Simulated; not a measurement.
# Ti4O6, r2SCAN: a self-consistent calculation at fixed positions

Program: an electronic-structure code (development build), plane waves with its own PAW datasets. The cell is strained, with displaced atoms. It was generated, and needn't be a real material.

## Input

Lengths are in Å, energies in eV and positions fractional. Keys for the starting density, mixing and convergence are left out.

```yaml
crystal:
  lattice:
    - [5.42765896, 0.00248599, 0.00041385]
    - [2.97169131, 4.55754492, -0.00330097]
    - [2.97067033, 1.60930885, 4.25621598]
  atoms:
    - { symbol: Ti, position: [0.10275854, 0.09236203, 0.10042737], spin: 1.0 }
    - { symbol: Ti, position: [0.40053076, 0.40356379, 0.40755039], spin: 1.0 }
    - { symbol: Ti, position: [0.89159825, 0.89581095, 0.90921799], spin: 1.0 }
    - { symbol: Ti, position: [0.62743372, 0.58417176, 0.58863979], spin: 1.0 }
    - { symbol: O, position: [0.70377739, 0.79701911, 0.24735844], spin: 0.0 }
    - { symbol: O, position: [0.23766453, 0.70335488, 0.80948679], spin: 0.0 }
    - { symbol: O, position: [0.79378767, 0.25644272, 0.69491454], spin: 0.0 }
    - { symbol: O, position: [0.30788049, 0.19709813, 0.73796258], spin: 0.0 }
    - { symbol: O, position: [0.75745821, 0.29265906, 0.20226061], spin: 0.0 }
    - { symbol: O, position: [0.21064359, 0.74309902, 0.30268597], spin: 0.0 }
kpoints:
  mp_grid: { grid: [4, 4, 4], shift: [0.5, 0.5, 0.0] }
magnetization:
  spin_polarized: true
scf:
  occupations: { method: methfessel_paxton, width: 0.1315 }
hamiltonian:
  pseudopotentials: { kind: paw }
  xc: r2scan
basis:
  ecutwfc: 500
```

## Result

- Free energy: -13412.5949 eV per cell, -1341.2595 eV per atom (its zero depends on the PAW datasets)
- Energy extrapolated to zero smearing: -13412.5953 eV per cell
- Valence electrons: 84
- k-points at the start of the run: 32
- Spin: collinear
- Total spin moment of the cell: about 0.0 μB

Electrons near each atom are the smooth valence density's integral over a sphere (radii in Å: Ti 1.40, O 0.95). The spheres may overlap, only waves up to 11 Å⁻¹ are summed, and the values aren't ionic charges. The spin moments are the program's own, from other spheres that don't overlap.

| Atom | Electrons | Spin moment, μB |
|---|---|---|
| Ti 1 | 15.33 | 0.06 |
| Ti 2 | 16.00 | -0.04 |
| Ti 3 | 15.72 | -0.05 |
| Ti 4 | 15.56 | 0.04 |
| O 5 | 6.55 | 0.00 |
| O 6 | 6.23 | 0.00 |
| O 7 | 6.56 | 0.00 |
| O 8 | 6.44 | 0.00 |
| O 9 | 6.38 | 0.00 |
| O 10 | 6.48 | 0.00 |

Long-wave Fourier components of the smooth valence density, as its integral over the cell times exp(-iG·r), in electrons:

| h k l | d, Å | Re | Im |
|---|---|---|---|
| 1 1 1 | 4.539 | -0.83 | -0.31 |
| 0 1 0 | 4.263 | -0.64 | 0.01 |
| 0 0 1 | 4.257 | -0.66 | -0.78 |
| 1 0 0 | 4.251 | 0.61 | 1.51 |
| 0 1 1 | 3.744 | 22.2 | 1.36 |
| 1 1 0 | 3.744 | 18.9 | 0.36 |
| 1 0 1 | 3.743 | 19.5 | -0.45 |
| 1 2 1 | 2.715 | -28.5 | -1.09 |
| 1 1 2 | 2.711 | -28.2 | 1.32 |
| 2 1 1 | 2.707 | -30.1 | 1.23 |
| 0 1 -1 | 2.590 | 17.4 | 1.84 |
| 1 -1 0 | 2.587 | 16.6 | -2.16 |
| 1 0 -1 | 2.585 | 17.7 | -0.58 |
| 1 2 2 | 2.329 | -0.27 | 0.03 |

This state isn't known to be the ground state.
